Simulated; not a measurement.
# InPt2Er, r2SCAN +U: a self-consistent calculation at fixed positions

Program: an electronic-structure code (development build), plane waves with its own PAW datasets. The cell is a known structure type with other elements put in, then strained and with its atoms displaced. It was generated, and needn't be a real material.

## Input

Lengths are in Å, energies in eV and positions fractional. Keys for the starting density, mixing and convergence are left out.

```yaml
crystal:
  lattice:
    - [-0.089048, 3.360448, 3.28854]
    - [3.237682, -0.019849, 3.21934]
    - [3.254748, 3.308315, -0.036915]
  atoms:
    - { symbol: In, position: [0.044977, 0.982357, 0.00456] }
    - { symbol: Pt, position: [0.288354, 0.252786, 0.225394] }
    - { symbol: Pt, position: [0.788397, 0.73782, 0.727494] }
    - { symbol: Er, position: [0.475625, 0.517247, 0.507637] }
kpoints:
  mp_grid: { grid: [5, 5, 5], shift: [0.5, 0.5, 0.0] }
magnetization:
  spin_polarized: false
scf:
  occupations: { method: fermi_dirac, width: 0.0796 }
hamiltonian:
  pseudopotentials: { kind: paw }
  xc: r2scan
  hubbard:
    projectors: all-electron-ortho-atomic
    sites: [{ species: Er, l: f, u_eff: 3.66 }]
basis:
  ecutwfc: 500
```

## Result

- Free energy: -42783.9294 eV per cell, -10695.9824 eV per atom (its zero depends on the PAW datasets)
- Energy extrapolated to zero smearing: -42783.8877 eV per cell
- Valence electrons: 71
- k-points at the start of the run: 63
- Spin: not polarised

Electrons near each atom are the smooth valence density's integral over a sphere (radii in Å: In 1.40, Pt 1.40, Er 1.40). The spheres may overlap, only waves up to 11 Å⁻¹ are summed, and the values aren't ionic charges.

| Atom | Electrons |
|---|---|
| In 1 | 11.62 |
| Pt 2 | 17.13 |
| Pt 3 | 17.11 |
| Er 4 | 20.32 |

Eigenvalues of the Hubbard occupation matrices (for one spin):

- Er 4 4f: 0.01 0.85 0.98 0.99 0.99 0.99 0.99

Long-wave Fourier components of the smooth valence density, as its integral over the cell times exp(-iG·r), in electrons:

| h k l | d, Å | Re | Im |
|---|---|---|---|
| 1 0 0 | 3.894 | -7.84 | -5.13 |
| 0 0 1 | 3.814 | -7.46 | 0.57 |
| 0 1 0 | 3.786 | -8.81 | 2.75 |
| 1 1 1 | 3.756 | -6.74 | -1.80 |
| 1 0 1 | 3.344 | -0.53 | 1.33 |
| 0 1 1 | 3.289 | 0.10 | -5.94 |
| 1 1 0 | 3.271 | 0.36 | 4.27 |
| 1 -1 0 | 2.370 | 33.3 | -3.57 |
| 1 0 -1 | 2.357 | 32.9 | -5.35 |
| 2 1 1 | 2.349 | 32.8 | -5.85 |
| 0 1 -1 | 2.328 | 33.8 | -1.84 |
| 1 1 2 | 2.320 | 33.7 | -0.55 |
| 1 2 1 | 2.283 | 33.1 | -2.35 |
| 2 0 1 | 2.033 | -6.16 | -5.36 |

This state isn't known to be the ground state.
